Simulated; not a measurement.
# Li2Re, PBE: a self-consistent calculation at fixed positions

Program: an electronic-structure code (development build), plane waves with its own PAW datasets. The cell is a known structure type with other elements put in, then strained and with its atoms displaced. It was generated, and needn't be a real material.

## Input

Lengths are in Å, energies in eV and positions fractional. Keys for the starting density, mixing and convergence are left out.

```yaml
crystal:
  lattice:
    - [4.075564, -0.032575, 0.024514]
    - [-2.065993, 3.606435, 0.056029]
    - [0.015497, 0.049844, 2.561265]
  atoms:
    - { symbol: Li, position: [0.357463, 0.658103, 0.520517] }
    - { symbol: Li, position: [0.681709, 0.28901, 0.552703] }
    - { symbol: Re, position: [0.066925, 0.021115, 0.025398] }
kpoints:
  mp_grid: { grid: [5, 5, 7], shift: [0.0, 0.0, 0.0] }
magnetization:
  spin_polarized: false
scf:
  occupations: { method: fermi_dirac }
  lower_state_search: "off"
hamiltonian:
  pseudopotentials: { kind: paw }
  xc: pbe
basis:
  ecutwfc: 420
```

## Result

- Free energy: -11275.2714 eV per cell, -3758.4238 eV per atom (its zero depends on the PAW datasets)
- Energy extrapolated to zero smearing: -11275.2212 eV per cell
- Valence electrons: 21
- k-points at the start of the run: 88
- Spin: not polarised

Electrons near each atom are the smooth valence density's integral over a sphere (radii in Å: Li 1.40, Re 1.40). The spheres may overlap, only waves up to 11 Å⁻¹ are summed, and the values aren't ionic charges.

| Atom | Electrons |
|---|---|
| Li 1 | 3.34 |
| Li 2 | 3.40 |
| Re 3 | 13.66 |

Long-wave Fourier components of the smooth valence density, as its integral over the cell times exp(-iG·r), in electrons:

| h k l | d, Å | Re | Im |
|---|---|---|---|
| 0 1 0 | 3.588 | 7.96 | -1.59 |
| 1 -1 0 | 3.568 | 6.95 | -2.06 |
| 1 0 0 | 3.519 | 6.53 | -3.66 |
| 0 0 1 | 2.560 | 3.31 | -0.29 |
| 0 1 1 | 2.123 | 6.33 | -1.54 |
| 1 0 1 | 2.100 | 5.37 | -3.15 |
| 1 -1 -1 | 2.088 | 6.29 | -0.71 |
| 1 -2 0 | 2.078 | 7.53 | -2.07 |
| 1 -1 1 | 2.072 | 6.03 | -3.05 |
| 1 1 0 | 2.048 | 7.07 | -2.40 |
| 0 1 -1 | 2.047 | 5.54 | 0.49 |
| 1 0 -1 | 2.041 | 6.32 | -1.00 |
| 2 -1 0 | 2.038 | 6.33 | -4.27 |
| 0 2 0 | 1.794 | 1.80 | -1.58 |

This state isn't known to be the ground state.
